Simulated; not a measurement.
# YNaS2, a composed functional: a self-consistent calculation at fixed positions

Program: an electronic-structure code (development build), plane waves with its own PAW datasets. The cell is strained, with displaced atoms. It was generated, and needn't be a real material.

## Input

Lengths are in Å, energies in eV and positions fractional. Keys for the starting density, mixing and convergence are left out.

```yaml
crystal:
  lattice:
    - [3.813866, 0.005338, -0.001413]
    - [-1.90231, 3.311901, 0.009063]
    - [-1.907754, 1.118323, 6.448964]
  atoms:
    - { symbol: "Y", position: [0.482609, 0.465, 0.488186] }
    - { symbol: Na, position: [0.0152, 0.983585, 0.982232] }
    - { symbol: S, position: [0.229723, 0.721135, 0.727624] }
    - { symbol: S, position: [0.769486, 0.221563, 0.283671] }
kpoints:
  mp_grid: { grid: [6, 6, 3], shift: [0.5, 0.0, 0.0] }
magnetization:
  spin_polarized: false
scf:
  occupations: { method: fermi_dirac }
  lower_state_search: "off"
hamiltonian:
  pseudopotentials: { kind: paw }
  xc:
    exchange: { pbe: { weight: 1.0, kappa: 0.719, mu: 0.1004 } }
    correlation: { pbe: { weight: 1.0, beta: 0.0855 } }
basis:
  ecutwfc: 420
```

## Result

- Free energy: -6993.5530 eV per cell, -1748.3883 eV per atom (its zero depends on the PAW datasets)
- Energy extrapolated to zero smearing: -6993.5530 eV per cell
- Valence electrons: 32
- k-points at the start of the run: 54
- Spin: not polarised

Electrons near each atom are the smooth valence density's integral over a sphere (radii in Å: Y 1.40, Na 1.40, S 1.32). The spheres may overlap, only waves up to 11 Å⁻¹ are summed, and the values aren't ionic charges.

| Atom | Electrons |
|---|---|
| Y 1 | 9.07 |
| Na 2 | 8.34 |
| S 3 | 5.42 |
| S 4 | 5.49 |

Long-wave Fourier components of the smooth valence density, as its integral over the cell times exp(-iG·r), in electrons:

| h k l | d, Å | Re | Im |
|---|---|---|---|
| 0 0 1 | 6.445 | -2.64 | 0.35 |
| 0 1 0 | 3.264 | 1.25 | -0.55 |
| 1 0 0 | 3.263 | 1.94 | -1.28 |
| 1 -1 -1 | 3.256 | 1.25 | -1.10 |
| 0 0 2 | 3.223 | 6.70 | 2.79 |
| 0 1 1 | 3.140 | 6.28 | 2.24 |
| 1 0 -1 | 3.130 | 6.38 | -1.42 |
| 1 -1 0 | 3.122 | 6.50 | -0.93 |
| 1 0 1 | 2.733 | 15.2 | 0.80 |
| 1 -1 -2 | 2.731 | 14.7 | -4.26 |
| 0 1 -1 | 2.727 | 15.3 | 1.56 |
| 0 1 2 | 2.523 | 3.20 | 0.60 |
| 1 0 -2 | 2.512 | 2.50 | -1.71 |
| 1 -1 1 | 2.507 | 3.02 | -0.61 |

This state isn't known to be the ground state.
